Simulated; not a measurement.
# K, PBE: a self-consistent calculation at fixed positions

Program: an electronic-structure code (development build), plane waves with its own PAW datasets. The system is an isolated atom, molecule or cluster in a periodic box.

## Input

Lengths are in Å, energies in eV and positions fractional. Keys for the starting density, mixing and convergence are left out.

```yaml
crystal:
  lattice:
    - [10.334808, 0.0, 0.0]
    - [0.0, 10.180429, 0.0]
    - [0.0, 0.0, 10.177738]
  atoms:
    - { symbol: K, position: [0.5, 0.5, 0.5], spin: 1.0 }
kpoints:
  mp_grid: { grid: [1, 1, 1], shift: [0.0, 0.0, 0.0] }
magnetization:
  spin_polarized: true
scf:
  occupations: { method: gaussian, width: 0.1714 }
hamiltonian:
  pseudopotentials: { kind: paw }
  xc: pbe
basis:
  ecutwfc: 420
```

## Result

- Free energy: -1536.9803 eV per cell, -1536.9803 eV per atom (its zero depends on the PAW datasets)
- Energy extrapolated to zero smearing: -1536.9803 eV per cell
- Valence electrons: 9
- k-points at the start of the run: 1
- Spin: collinear
- Total spin moment of the cell: about 1.0 μB

Electrons near each atom are the smooth valence density's integral over a sphere (radii in Å: K 1.40). The spheres may overlap, only waves up to 11 Å⁻¹ are summed, and the values aren't ionic charges. The spin moments are the program's own, from other spheres that don't overlap.

| Atom | Electrons | Spin moment, μB |
|---|---|---|
| K 1 | 7.78 | 0.93 |

Long-wave Fourier components of the smooth valence density, as its integral over the cell times exp(-iG·r), in electrons:

| h k l | d, Å | Re | Im |
|---|---|---|---|
| 1 0 0 | 10.335 | -8.28 | 0.00 |
| 0 1 0 | 10.180 | -8.26 | 0.00 |
| 0 0 1 | 10.178 | -8.26 | 0.00 |
| 1 1 0 | 7.253 | 7.73 | 0.00 |
| 1 -1 0 | 7.253 | 7.73 | 0.00 |
| 1 0 1 | 7.252 | 7.73 | 0.00 |
| 1 0 -1 | 7.252 | 7.73 | 0.00 |
| 0 1 1 | 7.198 | 7.71 | 0.00 |
| 0 1 -1 | 7.198 | 7.71 | 0.00 |
| 1 1 1 | 5.906 | -7.29 | 0.00 |
| 1 1 -1 | 5.906 | -7.29 | 0.00 |
| 1 -1 1 | 5.906 | -7.29 | 0.00 |
| 1 -1 -1 | 5.906 | -7.29 | 0.00 |
| 2 0 0 | 5.167 | 6.97 | 0.00 |

This state isn't known to be the ground state.
